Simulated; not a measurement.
# Ba7Zn4P8, a composed functional: a self-consistent calculation at fixed positions

Program: an electronic-structure code (development build), plane waves with its own PAW datasets. The cell is a crystal's, with a point defect. It was generated, and needn't be a real material. It carries a charge of +2 e.

## Input

Lengths are in Å, energies in eV and positions fractional. Keys for the starting density, mixing and convergence are left out.

```yaml
crystal:
  lattice:
    - [-3.531224, -6.015898, 9.585787]
    - [6.695805, 0.086001, -0.070463]
    - [3.398036, 6.329839, 3.36312]
  atoms:
    - { symbol: Ba, position: [0.336054, 0.739138, 0.057414] }
    - { symbol: Ba, position: [0.796951, 0.82988, 0.521415] }
    - { symbol: Ba, position: [0.669847, 0.118192, 0.966886] }
    - { symbol: Ba, position: [0.413872, 0.587904, 0.738447] }
    - { symbol: Ba, position: [0.916976, 0.52285, 0.243229] }
    - { symbol: Ba, position: [0.06573, 0.505077, 0.784443] }
    - { symbol: Ba, position: [0.567378, 0.421416, 0.321999] }
    - { symbol: Zn, position: [0.137854, 0.972816, 0.112689] }
    - { symbol: Zn, position: [0.616243, 0.954484, 0.641022] }
    - { symbol: Zn, position: [0.389149, 0.050667, 0.339661] }
    - { symbol: Zn, position: [0.899606, 0.967444, 0.884537] }
    - { symbol: P, position: [0.424804, 0.063163, 0.693334] }
    - { symbol: P, position: [0.938988, 0.080415, 0.155413] }
    - { symbol: P, position: [0.049191, 0.912863, 0.841662] }
    - { symbol: P, position: [0.558574, 0.933358, 0.338122] }
    - { symbol: P, position: [0.30015, 0.314436, 0.075957] }
    - { symbol: P, position: [0.805864, 0.279347, 0.603071] }
    - { symbol: P, position: [0.188492, 0.701187, 0.410421] }
    - { symbol: P, position: [0.682881, 0.711903, 0.895091] }
kpoints:
  mp_grid: { grid: [2, 3, 3], shift: [0.5, 0.0, 0.5] }
magnetization:
  spin_polarized: false
scf:
  occupations: { method: gaussian, width: 0.0197 }
  lower_state_search: "off"
hamiltonian:
  pseudopotentials: { kind: paw }
  xc: { exchange: { b88: 0.7, slater: 0.3 }, correlation: pbesol }
total_charge: 2
basis:
  ecutwfc: 420
```

## Result

- Free energy: -60541.7429 eV per cell, -3186.4075 eV per atom (its zero depends on the PAW datasets)
- Energy extrapolated to zero smearing: -60541.7410 eV per cell
- Valence electrons: 156
- k-points at the start of the run: 9
- Spin: not polarised

Electrons near each atom are the smooth valence density's integral over a sphere (radii in Å: Ba 1.40, Zn 1.40, P 1.39). The spheres may overlap, only waves up to 11 Å⁻¹ are summed, and the values aren't ionic charges.

| Atom | Electrons |
|---|---|
| Ba 1 | 7.45 |
| Ba 2 | 7.39 |
| Ba 3 | 7.39 |
| Ba 4 | 7.44 |
| Ba 5 | 7.38 |
| Ba 6 | 7.36 |
| Ba 7 | 7.42 |
| Zn 8 | 11.39 |
| Zn 9 | 11.68 |
| Zn 10 | 11.35 |
| Zn 11 | 11.66 |
| P 12 | 4.27 |
| P 13 | 4.24 |
| P 14 | 4.63 |
| P 15 | 4.50 |
| P 16 | 4.57 |
| P 17 | 4.40 |
| P 18 | 4.22 |
| P 19 | 4.53 |

Long-wave Fourier components of the smooth valence density, as the integral over the cell of the density times exp(-iG·r), in electrons:

| h k l | d, Å | Re | Im |
|---|---|---|---|
| 1 0 0 | 11.238 | -6.69 | 6.81 |
| 0 0 1 | 7.132 | 10.2 | 1.31 |
| 1 0 -1 | 6.201 | 35.6 | -13.0 |
| 1 -1 -1 | 5.958 | 45.5 | -1.09 |
| 1 0 1 | 5.857 | 4.24 | -8.19 |
| 1 -1 0 | 5.829 | -6.60 | 3.35 |
| 0 1 0 | 5.824 | 32.9 | 14.0 |
| 0 1 1 | 5.794 | -2.37 | 0.96 |
| 2 0 0 | 5.619 | 7.56 | 5.69 |
| 2 -1 -1 | 4.857 | 2.47 | -13.4 |
| 2 -1 0 | 4.702 | -3.28 | 0.05 |
| 1 1 0 | 4.695 | -0.31 | 10.5 |
| 1 1 1 | 4.601 | 6.60 | -1.77 |
| 2 0 -1 | 4.555 | -6.44 | -3.06 |

This state isn't known to be the ground state.
